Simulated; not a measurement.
# Pb3La, HSE06: a self-consistent calculation at fixed positions

Program: an electronic-structure code (development build), plane waves with its own PAW datasets. The cell is a known structure type with other elements put in, then strained and with its atoms displaced. It was generated, and needn't be a real material.

## Input

Lengths are in Å, energies in eV and positions fractional. Keys for the starting density, mixing and convergence are left out.

```yaml
crystal:
  lattice:
    - [4.730148, -0.075991, -0.040812]
    - [-0.075991, 4.853093, 0.007199]
    - [-0.040812, 0.007199, 4.871235]
  atoms:
    - { symbol: Pb, position: [0.051386, 0.507867, 0.444372] }
    - { symbol: Pb, position: [0.460124, 0.975335, 0.488875] }
    - { symbol: Pb, position: [0.457663, 0.513188, 0.044582] }
    - { symbol: La, position: [0.934126, 0.972386, 0.9588] }
kpoints:
  mp_grid: { grid: [2, 2, 2], shift: [0, 0, 0] }
magnetization:
  spin_polarized: false
scf:
  occupations: { method: fermi_dirac }
hamiltonian:
  pseudopotentials: { kind: paw }
  xc: hse06
basis:
  ecutwfc: 420
```

## Result

The hybrid ran on the mesh above. Its free energy and density were then corrected to a 4×4×4 mesh, by adding the change that a PBE run showed between the two meshes.

- Free energy: -41985.6468 eV per cell, -10496.4117 eV per atom (its zero depends on the PAW datasets)
- Valence electrons: 53
- k-points at the start of the run: 8
- Spin: not polarised

Electrons near each atom are the smooth valence density's integral over a sphere (radii in Å: Pb 1.40, La 1.40). The spheres may overlap, only waves up to 11 Å⁻¹ are summed, and the values aren't ionic charges.

| Atom | Electrons |
|---|---|
| Pb 1 | 12.18 |
| Pb 2 | 12.15 |
| Pb 3 | 12.18 |
| La 4 | 8.20 |

Long-wave Fourier components of the smooth valence density, as its integral over the cell times exp(-iG·r), in electrons:

| h k l | d, Å | Re | Im |
|---|---|---|---|
| 0 0 1 | 4.871 | -3.62 | -5.57 |
| 0 1 0 | 4.851 | -3.82 | 4.31 |
| 1 0 0 | 4.728 | -4.12 | -5.96 |
| 0 1 1 | 3.442 | -3.75 | 5.71 |
| 1 -1 0 | 3.441 | -4.03 | 5.55 |
| 0 1 -1 | 3.433 | -4.22 | -6.07 |
| 1 0 -1 | 3.422 | -0.88 | 3.15 |
| 1 0 1 | 3.364 | -5.16 | 5.42 |
| 1 1 0 | 3.333 | -3.43 | 3.81 |
| 1 -1 -1 | 2.829 | 21.9 | 0.15 |
| 1 -1 1 | 2.792 | 23.6 | 3.76 |
| 1 1 -1 | 2.764 | 20.8 | 1.86 |
| 1 1 1 | 2.738 | 21.6 | 4.74 |
| 0 0 2 | 2.435 | 17.3 | 2.66 |

This state isn't known to be the ground state.
